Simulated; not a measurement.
# Mg2Sb2Ba, PBE: a self-consistent calculation at fixed positions

Program: an electronic-structure code (development build), plane waves with its own PAW datasets. The cell is a slab in vacuum. It was generated, and needn't be a real material.

## Input

Lengths are in Å, energies in eV and positions fractional. Keys for the starting density, mixing and convergence are left out.

```yaml
crystal:
  lattice:
    - [4.460413, 0.0, 0.0]
    - [0.492518, -8.244939, 0.0]
    - [0.0, 0.0, 16.834667]
  atoms:
    - { symbol: Mg, position: [0.427008, 0.669621, 0.124007] }
    - { symbol: Mg, position: [0.986724, 0.409422, 0.191482] }
    - { symbol: Sb, position: [0.381714, 0.290192, 0.139681] }
    - { symbol: Sb, position: [0.95983, 0.713707, 0.172179] }
    - { symbol: Ba, position: [0.848465, 0.003116, 0.042826] }
kpoints:
  mp_grid: { grid: [4, 3, 1], shift: [0.0, 0.0, 0.0] }
magnetization:
  spin_polarized: false
scf:
  occupations: { method: fermi_dirac }
  lower_state_search: "off"
hamiltonian:
  pseudopotentials: { kind: paw }
  xc: pbe
basis:
  ecutwfc: 420
```

## Result

- Free energy: -22763.3388 eV per cell, -4552.6678 eV per atom (its zero depends on the PAW datasets)
- Energy extrapolated to zero smearing: -22763.3048 eV per cell
- Valence electrons: 60
- k-points at the start of the run: 7
- Spin: not polarised

Electrons near each atom are the smooth valence density's integral over a sphere (radii in Å: Mg 1.40, Sb 1.40, Ba 1.40). The spheres may overlap, only waves up to 11 Å⁻¹ are summed, and the values aren't ionic charges.

| Atom | Electrons |
|---|---|
| Mg 1 | 9.30 |
| Mg 2 | 9.43 |
| Sb 3 | 13.33 |
| Sb 4 | 13.47 |
| Ba 5 | 7.35 |

Long-wave Fourier components of the smooth valence density, as its integral over the cell times exp(-iG·r), in electrons:

| h k l | d, Å | Re | Im |
|---|---|---|---|
| 0 0 1 | 16.835 | 36.0 | -43.2 |
| 0 0 2 | 8.417 | -10.0 | -45.5 |
| 0 1 0 | 8.245 | -10.7 | 2.99 |
| 0 1 1 | 7.405 | 0.51 | 14.9 |
| 0 1 -1 | 7.405 | -4.62 | -11.9 |
| 0 1 2 | 5.890 | 16.1 | 9.80 |
| 0 1 -2 | 5.890 | 11.0 | -12.5 |
| 0 0 3 | 5.612 | -32.9 | -12.6 |
| 0 1 3 | 4.639 | 18.8 | -6.01 |
| 0 1 -3 | 4.639 | 18.0 | 0.78 |
| 1 0 0 | 4.452 | 6.82 | -3.34 |
| 1 0 1 | 4.304 | -3.40 | -8.13 |
| 1 0 -1 | 4.304 | 4.91 | 4.95 |
| 0 0 4 | 4.209 | -19.5 | 17.3 |

This state isn't known to be the ground state.
